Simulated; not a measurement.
# FeSb, PBEsol with spin-orbit coupling: a self-consistent calculation at fixed positions

Program: an electronic-structure code (development build), plane waves with its own PAW datasets. The cell is a known structure type with other elements put in, at an estimated volume. It was generated, and needn't be a real material.

## Input

Lengths are in Å, energies in eV and positions fractional. Keys for the starting density, mixing and convergence are left out.

```yaml
crystal:
  lattice:
    - [0.0, 2.718184, 2.718184]
    - [2.718184, 0.0, 2.718184]
    - [2.718184, 2.718184, 0.0]
  atoms:
    - { symbol: Fe, position: [0.0, 0.0, 0.0] }
    - { symbol: Sb, position: [0.25, 0.25, 0.25] }
kpoints:
  mp_grid: { grid: [6, 6, 6], shift: [0.0, 0.0, 0.0] }
magnetization:
  noncollinear: true
  spin_orbit: true
scf:
  occupations: { method: fermi_dirac, width: 0.0236 }
hamiltonian:
  pseudopotentials: { kind: paw_fr }
  xc: pbesol
basis:
  ecutwfc: 420
```

## Result

- Free energy: -10857.7953 eV per cell, -5428.8977 eV per atom (its zero depends on the PAW datasets)
- Energy extrapolated to zero smearing: -10857.7936 eV per cell
- Valence electrons: 31
- k-points at the start of the run: 16
- Spin: spinor wavefunctions, with every site's spin moment under 0.01 μB

Electrons near each atom are the smooth valence density's integral over a sphere (radii in Å: Fe 1.40, Sb 1.40). The spheres may overlap, only waves up to 11 Å⁻¹ are summed, and the values aren't ionic charges.

| Atom | Electrons |
|---|---|
| Fe 1 | 16.17 |
| Sb 2 | 13.55 |

Long-wave Fourier components of the smooth valence density, as the integral over the cell of the density times exp(-iG·r), in electrons:

| h k l | d, Å | Re | Im |
|---|---|---|---|
| 0 0 1 | 3.139 | 11.8 | -9.19 |
| 0 1 0 | 3.139 | 11.8 | -9.19 |
| 1 0 0 | 3.139 | 11.8 | -9.19 |
| 1 1 1 | 3.139 | 11.8 | 9.19 |
| 0 1 1 | 2.718 | 2.67 | 0.00 |
| 1 0 1 | 2.718 | 2.67 | 0.00 |
| 1 1 0 | 2.718 | 2.67 | 0.00 |
| 0 1 -1 | 1.922 | 13.7 | 0.00 |
| 1 0 -1 | 1.922 | 13.7 | 0.00 |
| 1 1 2 | 1.922 | 13.7 | 0.00 |
| 1 2 1 | 1.922 | 13.7 | 0.00 |
| 1 -1 0 | 1.922 | 13.7 | 0.00 |
| 2 1 1 | 1.922 | 13.7 | 0.00 |
| 0 1 2 | 1.639 | 6.70 | 4.42 |

This state isn't known to be the ground state.
